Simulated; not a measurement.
# Re2O4, PBE +U with spin-orbit coupling: a self-consistent calculation at fixed positions

Program: an electronic-structure code (development build), plane waves with its own PAW datasets. The cell is a known structure type with other elements put in, at an estimated volume. It was generated, and needn't be a real material.

## Input

Lengths are in Å, energies in eV and positions fractional. Keys for the starting density, mixing and convergence are left out.

```yaml
crystal:
  lattice:
    - [4.59978774, 0.0, 0.0]
    - [0.0, 4.59978774, 0.0]
    - [0.0, 0.0, 3.02367818]
  atoms:
    - { symbol: Re, position: [0.0, 0.0, 0.0] }
    - { symbol: Re, position: [0.5, 0.5, 0.5] }
    - { symbol: O, position: [0.304, 0.304, 0.0] }
    - { symbol: O, position: [0.696, 0.696, 0.0] }
    - { symbol: O, position: [0.804, 0.196, 0.5] }
    - { symbol: O, position: [0.196, 0.804, 0.5] }
kpoints:
  mp_grid: { grid: [4, 4, 6], shift: [0.0, 0.0, 0.0] }
magnetization:
  noncollinear: true
  spin_orbit: true
scf:
  occupations: { method: fermi_dirac }
hamiltonian:
  pseudopotentials: { kind: paw_fr }
  xc: pbe
  hubbard:
    projectors: all-electron-ortho-atomic
    sites: [{ species: Re, l: d, u_eff: 2.81 }]
basis:
  ecutwfc: 420
```

## Result

- Free energy: -24050.8745 eV per cell, -4008.4791 eV per atom (its zero depends on the PAW datasets)
- Energy extrapolated to zero smearing: -24050.8060 eV per cell
- Valence electrons: 54
- k-points at the start of the run: 24
- Spin: spinor wavefunctions, with every site's spin moment under 0.01 μB

Electrons near each atom are the smooth valence density's integral over a sphere (radii in Å: Re 1.40, O 0.95). The spheres may overlap, only waves up to 11 Å⁻¹ are summed, and the values aren't ionic charges.

| Atom | Electrons |
|---|---|
| Re 1 | 14.39 |
| Re 2 | 14.39 |
| O 3 | 5.86 |
| O 4 | 5.86 |
| O 5 | 5.86 |
| O 6 | 5.86 |

Eigenvalues of the Hubbard occupation matrices (spin and orbital together):

- Re 1 5d: 0.28 0.28 0.34 0.34 0.36 0.36 0.71 0.71 0.87 0.87
- Re 2 5d: 0.28 0.28 0.34 0.34 0.36 0.36 0.71 0.71 0.87 0.87

Long-wave Fourier components of the smooth valence density, as its integral over the cell times exp(-iG·r), in electrons:

| h k l | d, Å | Re | Im |
|---|---|---|---|
| 1 1 0 | 3.252 | 19.6 | 0.00 |
| 1 -1 0 | 3.252 | 19.6 | 0.00 |
| 0 1 1 | 2.527 | 8.15 | 0.00 |
| 0 1 -1 | 2.527 | 8.15 | 0.00 |
| 1 0 1 | 2.527 | 8.15 | 0.00 |
| 1 0 -1 | 2.527 | 8.15 | 0.00 |
| 0 2 0 | 2.300 | 0.59 | 0.00 |
| 2 0 0 | 2.300 | 0.59 | 0.00 |
| 1 1 1 | 2.215 | -12.1 | 0.00 |
| 1 1 -1 | 2.215 | -12.1 | 0.00 |
| 1 -1 1 | 2.215 | 12.1 | 0.00 |
| 1 -1 -1 | 2.215 | 12.1 | 0.00 |
| 1 2 0 | 2.057 | 7.52 | 0.00 |
| 1 -2 0 | 2.057 | -7.52 | 0.00 |

A later search on this cell and these settings reached a lower state, so the state above isn't the ground state.
